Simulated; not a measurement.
# Bi4Cl4S4, PBEsol: a self-consistent calculation at fixed positions

Program: an electronic-structure code (development build), plane waves with its own PAW datasets. The cell is a slab in vacuum. It was generated, and needn't be a real material.

## Input

Lengths are in Å, energies in eV and positions fractional. Keys for the starting density, mixing and convergence are left out.

```yaml
crystal:
  lattice:
    - [4.028627, 0.0, 0.0]
    - [0.006697, 7.764576, 0.0]
    - [0.0, 0.0, 25.29303842]
  atoms:
    - { symbol: Bi, position: [0.262901, 0.14201, 0.68263055] }
    - { symbol: Bi, position: [0.736593, 0.859806, 0.57410665] }
    - { symbol: Bi, position: [0.265177, 0.638506, 0.37261799] }
    - { symbol: Bi, position: [0.72559, 0.363939, 0.48264945] }
    - { symbol: Cl, position: [0.243968, 0.494712, 0.54368176] }
    - { symbol: Cl, position: [0.740394, 0.492951, 0.31736945] }
    - { symbol: Cl, position: [0.249067, 0.999233, 0.51249734] }
    - { symbol: Cl, position: [0.733776, 0.002614, 0.34955914] }
    - { symbol: S, position: [0.256432, 0.785088, 0.64334859] }
    - { symbol: S, position: [0.75984, 0.224875, 0.60616341] }
    - { symbol: S, position: [0.240079, 0.270629, 0.411716] }
    - { symbol: S, position: [0.745435, 0.738836, 0.44577469] }
kpoints:
  mp_grid: { grid: [5, 3, 1], shift: [0.5, 0.5, 0.0] }
magnetization:
  spin_polarized: false
scf:
  occupations: { method: fermi_dirac }
hamiltonian:
  pseudopotentials: { kind: paw }
  xc: pbesol
basis:
  ecutwfc: 420
```

## Result

- Free energy: -56753.7908 eV per cell, -4729.4826 eV per atom (its zero depends on the PAW datasets)
- Energy extrapolated to zero smearing: -56753.6797 eV per cell
- Valence electrons: 112
- k-points at the start of the run: 8
- Spin: not polarised

Electrons near each atom are the smooth valence density's integral over a sphere (radii in Å: Bi 1.40, Cl 1.28, S 1.32). The spheres may overlap, only waves up to 11 Å⁻¹ are summed, and the values aren't ionic charges.

| Atom | Electrons |
|---|---|
| Bi 1 | 12.60 |
| Bi 2 | 12.58 |
| Bi 3 | 12.54 |
| Bi 4 | 12.60 |
| Cl 5 | 6.19 |
| Cl 6 | 6.17 |
| Cl 7 | 6.16 |
| Cl 8 | 6.00 |
| S 9 | 5.14 |
| S 10 | 5.02 |
| S 11 | 5.04 |
| S 12 | 5.07 |

Long-wave Fourier components of the smooth valence density, as the integral over the cell of the density times exp(-iG·r), in electrons:

| h k l | d, Å | Re | Im |
|---|---|---|---|
| 0 0 1 | 25.293 | -83.9 | 1.45 |
| 0 0 2 | 12.646 | 25.5 | -0.32 |
| 0 0 3 | 8.431 | 14.3 | -0.66 |
| 0 1 0 | 7.765 | 0.56 | -0.51 |
| 0 1 1 | 7.423 | 10.4 | 18.2 |
| 0 1 -1 | 7.423 | -6.84 | -20.7 |
| 0 1 2 | 6.617 | -11.8 | -19.4 |
| 0 1 -2 | 6.617 | -0.48 | 23.7 |
| 0 0 4 | 6.323 | -14.3 | -2.85 |
| 0 1 3 | 5.712 | 0.84 | 12.7 |
| 0 1 -3 | 5.712 | 14.2 | -4.93 |
| 0 0 5 | 5.059 | -5.15 | 9.43 |
| 0 1 4 | 4.903 | 11.1 | -12.0 |
| 0 1 -4 | 4.903 | -20.6 | -16.0 |

This state isn't known to be the ground state.
